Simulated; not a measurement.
# Mo2Ta2N2, a composed functional: a self-consistent calculation at fixed positions

Program: an electronic-structure code (development build), plane waves with its own PAW datasets. The cell is strained, with displaced atoms. It was generated, and needn't be a real material.

## Input

Lengths are in Å, energies in eV and positions fractional. Keys for the starting density, mixing and convergence are left out.

```yaml
crystal:
  lattice:
    - [2.995493, -0.074094, -0.006535]
    - [-0.074094, 3.103976, -0.061793]
    - [-0.016545, -0.156438, 7.387793]
  atoms:
    - { symbol: Mo, position: [0.999272, 0.531477, 0.88536] }
    - { symbol: Mo, position: [0.495749, 0.989908, 0.103279] }
    - { symbol: Ta, position: [0.994358, 0.520312, 0.337126] }
    - { symbol: Ta, position: [0.471335, 0.976682, 0.674951] }
    - { symbol: "N", position: [0.010879, 0.492389, 0.621647] }
    - { symbol: "N", position: [0.495555, 0.005039, 0.384611] }
kpoints:
  mp_grid: { grid: [6, 6, 3], shift: [0.5, 0.5, 0.0] }
magnetization:
  spin_polarized: false
scf:
  occupations: { method: cold, width: 0.0694 }
  lower_state_search: "off"
hamiltonian:
  pseudopotentials: { kind: paw }
  xc: { exchange: rpbe, correlation: lyp }
basis:
  ecutwfc: 420
```

## Result

- Free energy: -30559.4404 eV per cell, -5093.2401 eV per atom (its zero depends on the PAW datasets)
- Energy extrapolated to zero smearing: -30559.4406 eV per cell
- Valence electrons: 64
- k-points at the start of the run: 54
- Spin: not polarised

Electrons near each atom are the smooth valence density's integral over a sphere (radii in Å: Mo 1.40, Ta 1.40, N 1.02). The spheres may overlap, only waves up to 11 Å⁻¹ are summed, and the values aren't ionic charges.

| Atom | Electrons |
|---|---|
| Mo 1 | 13.50 |
| Mo 2 | 13.21 |
| Ta 3 | 11.78 |
| Ta 4 | 11.94 |
| N 5 | 5.34 |
| N 6 | 5.25 |

Long-wave Fourier components of the smooth valence density, as its integral over the cell times exp(-iG·r), in electrons:

| h k l | d, Å | Re | Im |
|---|---|---|---|
| 0 0 1 | 7.383 | 1.54 | 1.26 |
| 0 0 2 | 3.692 | -4.14 | 0.90 |
| 0 1 0 | 3.099 | 0.13 | 3.75 |
| 1 0 0 | 2.993 | 0.10 | -1.48 |
| 0 1 -1 | 2.901 | 1.55 | 3.73 |
| 0 1 1 | 2.817 | -0.05 | -1.99 |
| 1 0 -1 | 2.779 | -1.79 | -2.44 |
| 1 0 1 | 2.768 | 0.48 | 3.39 |
| 0 0 3 | 2.461 | 7.51 | -1.95 |
| 0 1 -2 | 2.423 | 1.28 | 13.7 |
| 1 0 -2 | 2.332 | 0.67 | -13.1 |
| 0 1 2 | 2.327 | -0.36 | -13.7 |
| 1 0 2 | 2.318 | -1.54 | 13.7 |
| 1 -1 0 | 2.207 | -23.7 | -1.54 |

This state isn't known to be the ground state.
